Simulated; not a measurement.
# Sn3NiSr, PBE: a self-consistent calculation at fixed positions

Program: an electronic-structure code (development build), plane waves with its own PAW datasets. The cell is a slab in vacuum. It was generated, and needn't be a real material.

## Input

Lengths are in Å, energies in eV and positions fractional. Keys for the starting density, mixing and convergence are left out.

```yaml
crystal:
  lattice:
    - [6.303194, 0.0, 0.0]
    - [-2.945706, -5.54193, 0.0]
    - [0.0, 0.0, 12.462805]
  atoms:
    - { symbol: Sn, position: [0.124442, 0.626213, 0.201555] }
    - { symbol: Sn, position: [0.642636, 0.143986, 0.19977] }
    - { symbol: Sn, position: [0.557082, 0.714824, 0.068977] }
    - { symbol: Ni, position: [0.792124, 0.465437, 0.062706] }
    - { symbol: Sr, position: [0.116896, 0.133392, 0.058159] }
kpoints:
  mp_grid: { grid: [3, 3, 1], shift: [0.0, 0.5, 0.0] }
magnetization:
  spin_polarized: false
scf:
  occupations: { method: fermi_dirac }
  lower_state_search: "off"
hamiltonian:
  pseudopotentials: { kind: paw }
  xc: pbe
basis:
  ecutwfc: 420
```

## Result

- Free energy: -27455.2332 eV per cell, -5491.0466 eV per atom (its zero depends on the PAW datasets)
- Energy extrapolated to zero smearing: -27455.1636 eV per cell
- Valence electrons: 70
- k-points at the start of the run: 5
- Spin: not polarised

Electrons near each atom are the smooth valence density's integral over a sphere (radii in Å: Sn 1.40, Ni 1.38, Sr 1.40). The spheres may overlap, only waves up to 11 Å⁻¹ are summed, and the values aren't ionic charges.

| Atom | Electrons |
|---|---|
| Sn 1 | 12.18 |
| Sn 2 | 12.21 |
| Sn 3 | 12.24 |
| Ni 4 | 17.46 |
| Sr 5 | 7.98 |

Long-wave Fourier components of the smooth valence density, as the integral over the cell of the density times exp(-iG·r), in electrons:

| h k l | d, Å | Re | Im |
|---|---|---|---|
| 0 0 1 | 12.463 | 45.5 | -41.6 |
| 0 0 2 | 6.231 | 5.92 | -40.5 |
| 1 0 0 | 5.566 | -0.20 | 16.0 |
| 0 1 0 | 5.542 | -14.7 | 1.55 |
| 1 -1 0 | 5.391 | -17.0 | -4.29 |
| 1 0 1 | 5.082 | 6.11 | 14.0 |
| 1 0 -1 | 5.082 | -7.30 | 14.1 |
| 0 1 1 | 5.064 | -12.1 | 7.86 |
| 0 1 -1 | 5.064 | -13.3 | -4.73 |
| 1 -1 1 | 4.948 | -3.22 | 14.9 |
| 1 -1 -1 | 4.948 | -0.15 | -23.0 |
| 0 0 3 | 4.154 | -4.93 | -17.8 |
| 1 0 2 | 4.151 | 10.4 | 10.1 |
| 1 0 -2 | 4.151 | -11.8 | 8.35 |

This state isn't known to be the ground state. Spin polarisation was switched off, and a magnetic state may lie much lower.
